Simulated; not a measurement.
# O6Mn4Pt4, r2SCAN: a self-consistent calculation at fixed positions

Program: an electronic-structure code (development build), plane waves with its own PAW datasets. The cell is a known structure type with other elements put in, at an estimated volume. It was generated, and needn't be a real material.

## Input

Lengths are in Å, energies in eV and positions fractional. Keys for the starting density, mixing and convergence are left out.

```yaml
crystal:
  lattice:
    - [0.0, 5.63379179, 0.0]
    - [5.63379179, 0.0, 0.0]
    - [2.8168959, 2.8168959, -5.11720029]
  atoms:
    - { symbol: O, position: [0.3869, 0.1369, 0.7262] }
    - { symbol: O, position: [0.1369, 0.3869, 0.2262] }
    - { symbol: O, position: [0.6131, 0.8631, 0.2738] }
    - { symbol: O, position: [0.8631, 0.6131, 0.7738] }
    - { symbol: O, position: [0.625, 0.375, 0.25] }
    - { symbol: O, position: [0.375, 0.625, 0.75] }
    - { symbol: Mn, position: [0.5, 0.5, 0.0] }
    - { symbol: Mn, position: [0.5, 0.0, 0.5] }
    - { symbol: Mn, position: [0.0, 0.5, 0.0] }
    - { symbol: Mn, position: [0.5, 0.5, 0.5] }
    - { symbol: Pt, position: [0.0, 0.0, 0.0] }
    - { symbol: Pt, position: [0.0, 0.5, 0.5] }
    - { symbol: Pt, position: [0.5, 0.0, 0.0] }
    - { symbol: Pt, position: [0.0, 0.0, 0.5] }
kpoints:
  mp_grid: { grid: [4, 4, 4], shift: [0.0, 0.0, 0.5] }
magnetization:
  spin_polarized: false
scf:
  occupations: { method: fermi_dirac, width: 0.0418 }
  lower_state_search: "off"
hamiltonian:
  pseudopotentials: { kind: paw }
  xc: r2scan
basis:
  ecutwfc: 500
```

## Result

- Free energy: -69164.8441 eV per cell, -4940.3460 eV per atom (its zero depends on the PAW datasets)
- Energy extrapolated to zero smearing: -69164.7729 eV per cell
- Valence electrons: 168
- k-points at the start of the run: 11
- Spin: not polarised

Electrons near each atom are the smooth valence density's integral over a sphere (radii in Å: O 0.95, Mn 1.40, Pt 1.40). The spheres may overlap, only waves up to 11 Å⁻¹ are summed, and the values aren't ionic charges.

| Atom | Electrons |
|---|---|
| O 1 | 5.92 |
| O 2 | 5.92 |
| O 3 | 5.92 |
| O 4 | 5.92 |
| O 5 | 5.85 |
| O 6 | 5.85 |
| Mn 7 | 15.72 |
| Mn 8 | 15.72 |
| Mn 9 | 15.72 |
| Mn 10 | 15.72 |
| Pt 11 | 17.16 |
| Pt 12 | 17.16 |
| Pt 13 | 17.16 |
| Pt 14 | 17.16 |

Long-wave Fourier components of the smooth valence density, as its integral over the cell times exp(-iG·r), in electrons:

| h k l | d, Å | Re | Im |
|---|---|---|---|
| 0 1 1 | 4.935 | -4.82 | 0.00 |
| 1 0 1 | 4.935 | 4.82 | 0.00 |
| 0 1 0 | 4.935 | -4.82 | 0.00 |
| 1 0 0 | 4.935 | -4.82 | 0.00 |
| 1 1 2 | 3.143 | 8.44 | 0.00 |
| 1 1 0 | 3.143 | -8.44 | 0.00 |
| 1 -1 1 | 3.143 | 8.44 | 0.00 |
| 1 -1 -1 | 3.143 | -8.44 | 0.00 |
| 0 1 2 | 2.918 | 3.92 | 0.00 |
| 1 0 2 | 2.918 | 3.92 | 0.00 |
| 0 1 -1 | 2.918 | 3.92 | 0.00 |
| 1 0 -1 | 2.918 | -3.92 | 0.00 |
| 0 2 1 | 2.817 | 25.0 | 0.00 |
| 2 0 1 | 2.817 | -25.0 | 0.00 |

This state isn't known to be the ground state.
